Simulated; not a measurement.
# LaCoO3, PBE with spin-orbit coupling: a self-consistent calculation at fixed positions

Program: an electronic-structure code (development build), plane waves with its own PAW datasets. The cell is strained, with displaced atoms. It was generated, and needn't be a real material.

## Input

Lengths are in Å, energies in eV and positions fractional. Keys for the starting density, mixing and convergence are left out.

```yaml
crystal:
  lattice:
    - [3.921832, -0.012668, 0.0046]
    - [-0.012668, 3.843083, -0.018333]
    - [0.0046, -0.018333, 3.830757]
  atoms:
    - { symbol: La, position: [9.7e-05, 0.003688, 0.006216] }
    - { symbol: Co, position: [0.484126, 0.496204, 0.509157], spin: 3, spin_axis: [-0.45779, 0.82697, 0.32641] }
    - { symbol: O, position: [0.497928, 0.502379, 0.990195] }
    - { symbol: O, position: [0.004051, 0.497224, 0.504661] }
    - { symbol: O, position: [0.498651, 0.008063, 0.49182] }
kpoints:
  mp_grid: { grid: [5, 5, 5], shift: [0.0, 0.5, 0.0] }
magnetization:
  noncollinear: true
  spin_orbit: true
scf:
  occupations: { method: gaussian, width: 0.2084 }
hamiltonian:
  pseudopotentials: { kind: paw_fr }
  xc: pbe
basis:
  ecutwfc: 420
```

## Result

- Free energy: -13087.5720 eV per cell, -2617.5144 eV per atom (its zero depends on the PAW datasets)
- Energy extrapolated to zero smearing: -13087.5307 eV per cell
- Valence electrons: 46
- k-points at the start of the run: 125
- Spin: spinor wavefunctions
- Total spin moment of the cell: about (0.0, 0.1, 1.4) μB

Electrons near each atom are the smooth valence density's integral over a sphere (radii in Å: La 1.40, Co 1.39, O 0.95). The spheres may overlap, only waves up to 11 Å⁻¹ are summed, and the values aren't ionic charges. The spin moments are the program's own, under a smooth weight round each atom that overlaps its neighbours', so an atom can show some of a neighbour's spin and they needn't add up to the total.

| Atom | Electrons | Spin moment (x, y, z), μB |
|---|---|---|
| La 1 | 8.07 | 0.00, 0.00, 0.00 |
| Co 2 | 17.76 | -0.03, 0.11, 1.23 |
| O 3 | 5.69 | 0.00, 0.01, 0.16 |
| O 4 | 5.68 | 0.00, 0.01, 0.10 |
| O 5 | 5.68 | -0.01, 0.01, 0.17 |

Long-wave Fourier components of the smooth valence density, as the integral over the cell of the density times exp(-iG·r), in electrons:

| h k l | d, Å | Re | Im |
|---|---|---|---|
| 1 0 0 | 3.922 | -13.1 | -1.63 |
| 0 1 0 | 3.843 | -13.2 | -0.73 |
| 0 0 1 | 3.831 | -13.2 | 0.77 |
| 1 -1 0 | 2.754 | 11.0 | 1.04 |
| 1 0 1 | 2.744 | 11.0 | 0.54 |
| 1 0 -1 | 2.737 | 10.9 | 2.01 |
| 1 1 0 | 2.736 | 10.9 | 1.59 |
| 0 1 -1 | 2.726 | 11.0 | 1.98 |
| 0 1 1 | 2.700 | 10.9 | -0.86 |
| 1 -1 1 | 2.245 | 2.10 | 0.22 |
| 1 1 -1 | 2.232 | 2.23 | -2.34 |
| 1 -1 -1 | 2.227 | 2.14 | -1.41 |
| 1 1 1 | 2.221 | 2.04 | -0.71 |
| 2 0 0 | 1.961 | 19.2 | 1.84 |

This state isn't known to be the ground state.
